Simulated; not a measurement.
# Ca2Ir2O6, PBE: a self-consistent calculation at fixed positions

Program: an electronic-structure code (development build), plane waves with its own PAW datasets. The cell is disordered. It was generated, and needn't be a real material.

## Input

Lengths are in Å, energies in eV and positions fractional. Keys for the starting density, mixing and convergence are left out.

```yaml
crystal:
  lattice:
    - [4.994147, -0.029412, 0.564764]
    - [0.819944, 4.280815, -0.468173]
    - [1.098758, 0.505519, 5.774952]
  atoms:
    - { symbol: Ca, position: [0.202821, 0.063688, 0.162005] }
    - { symbol: Ca, position: [0.636966, 0.0412, 0.556215] }
    - { symbol: Ir, position: [0.549433, 0.50302, 0.926724] }
    - { symbol: Ir, position: [0.064225, 0.353998, 0.626653] }
    - { symbol: O, position: [0.823185, 0.501664, 0.263231] }
    - { symbol: O, position: [0.386741, 0.618577, 0.627828] }
    - { symbol: O, position: [0.128729, 0.911619, 0.795237] }
    - { symbol: O, position: [0.349016, 0.527214, 0.310818] }
    - { symbol: O, position: [0.722984, 0.183532, 0.151366] }
    - { symbol: O, position: [0.703451, 0.937143, 0.939412] }
kpoints:
  mp_grid: { grid: [4, 4, 3], shift: [0.0, 0.5, 0.5] }
magnetization:
  spin_polarized: false
scf:
  occupations: { method: fermi_dirac }
  lower_state_search: "off"
hamiltonian:
  pseudopotentials: { kind: paw }
  xc: pbe
basis:
  ecutwfc: 420
```

## Result

- Free energy: -30894.5235 eV per cell, -3089.4523 eV per atom (its zero depends on the PAW datasets)
- Energy extrapolated to zero smearing: -30894.4005 eV per cell
- Valence electrons: 90
- k-points at the start of the run: 24
- Spin: not polarised

Electrons near each atom are the smooth valence density's integral over a sphere (radii in Å: Ca 1.40, Ir 1.40, O 0.95). The spheres may overlap, only waves up to 11 Å⁻¹ are summed, and the values aren't ionic charges.

| Atom | Electrons |
|---|---|
| Ca 1 | 8.68 |
| Ca 2 | 8.65 |
| Ir 3 | 15.87 |
| Ir 4 | 15.82 |
| O 5 | 5.42 |
| O 6 | 5.51 |
| O 7 | 5.44 |
| O 8 | 5.51 |
| O 9 | 5.54 |
| O 10 | 5.51 |

Long-wave Fourier components of the smooth valence density, as its integral over the cell times exp(-iG·r), in electrons:

| h k l | d, Å | Re | Im |
|---|---|---|---|
| 0 0 1 | 5.635 | 2.97 | 8.66 |
| 1 0 0 | 4.732 | -6.52 | 0.82 |
| 0 1 0 | 4.318 | -9.97 | -10.3 |
| 1 0 1 | 4.306 | -7.91 | 9.05 |
| 1 1 0 | 3.503 | 8.71 | -5.97 |
| 0 1 -1 | 3.492 | 6.18 | 6.28 |
| 0 1 1 | 3.367 | -0.31 | 2.09 |
| 1 1 1 | 3.264 | 13.2 | -3.89 |
| 1 0 -1 | 3.188 | -11.5 | 6.45 |
| 1 -1 0 | 2.948 | 3.53 | 10.9 |
| 1 -1 1 | 2.872 | 3.30 | -12.0 |
| 0 0 2 | 2.817 | -2.18 | -9.37 |
| 1 0 2 | 2.815 | -17.9 | -1.68 |
| 1 1 -1 | 2.751 | 12.6 | -3.15 |

This state isn't known to be the ground state.
